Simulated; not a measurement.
# Pd4Pb2La4, PBE: a self-consistent calculation at fixed positions

Program: an electronic-structure code (development build), plane waves with its own PAW datasets. The cell is strained, with displaced atoms. It was generated, and needn't be a real material.

## Input

Lengths are in Å, energies in eV and positions fractional. Keys for the starting density, mixing and convergence are left out.

```yaml
crystal:
  lattice:
    - [7.779485, 0.016006, -0.008629]
    - [0.016006, 7.70542, 0.020274]
    - [-0.004269, 0.01003, 4.10269]
  atoms:
    - { symbol: Pd, position: [0.379239, 0.876142, 0.00707] }
    - { symbol: Pd, position: [0.123703, 0.393905, 0.999636] }
    - { symbol: Pd, position: [0.625628, 0.127762, 0.005491] }
    - { symbol: Pd, position: [0.864152, 0.621269, 0.007395] }
    - { symbol: Pb, position: [0.017417, 0.005577, 0.971548] }
    - { symbol: Pb, position: [0.487272, 0.493547, 0.001404] }
    - { symbol: La, position: [0.179808, 0.662213, 0.506211] }
    - { symbol: La, position: [0.329497, 0.186132, 0.504065] }
    - { symbol: La, position: [0.798119, 0.308567, 0.470154] }
    - { symbol: La, position: [0.660677, 0.826279, 0.487643] }
kpoints:
  mp_grid: { grid: [3, 3, 5], shift: [0.5, 0.5, 0.5] }
magnetization:
  spin_polarized: false
scf:
  occupations: { method: fermi_dirac }
  lower_state_search: "off"
hamiltonian:
  pseudopotentials: { kind: paw }
  xc: pbe
basis:
  ecutwfc: 420
```

## Result

- Free energy: -76712.3325 eV per cell, -7671.2333 eV per atom (its zero depends on the PAW datasets)
- Energy extrapolated to zero smearing: -76712.2199 eV per cell
- Valence electrons: 144
- k-points at the start of the run: 23
- Spin: not polarised

Electrons near each atom are the smooth valence density's integral over a sphere (radii in Å: Pd 1.40, Pb 1.40, La 1.40). The spheres may overlap, only waves up to 11 Å⁻¹ are summed, and the values aren't ionic charges.

| Atom | Electrons |
|---|---|
| Pd 1 | 17.37 |
| Pd 2 | 17.38 |
| Pd 3 | 17.44 |
| Pd 4 | 17.31 |
| Pb 5 | 12.08 |
| Pb 6 | 12.17 |
| La 7 | 8.26 |
| La 8 | 8.27 |
| La 9 | 8.29 |
| La 10 | 8.26 |

Long-wave Fourier components of the smooth valence density, as its integral over the cell times exp(-iG·r), in electrons:

| h k l | d, Å | Re | Im |
|---|---|---|---|
| 1 0 0 | 7.779 | -3.70 | -0.96 |
| 0 1 0 | 7.705 | -2.03 | -1.08 |
| 1 1 0 | 5.486 | -14.1 | 1.85 |
| 1 -1 0 | 5.463 | -16.8 | 0.55 |
| 0 0 1 | 4.103 | 51.8 | -1.34 |
| 2 0 0 | 3.890 | 3.44 | -2.19 |
| 0 2 0 | 3.853 | 8.22 | -0.96 |
| 1 0 -1 | 3.632 | -1.60 | -2.67 |
| 0 1 1 | 3.629 | -1.40 | 2.07 |
| 1 0 1 | 3.626 | 2.79 | 1.31 |
| 0 1 -1 | 3.614 | -1.35 | -0.86 |
| 2 1 0 | 3.478 | -18.9 | -1.28 |
| 2 -1 0 | 3.467 | 24.0 | -1.86 |
| 1 2 0 | 3.458 | 26.6 | -7.12 |

This state isn't known to be the ground state.
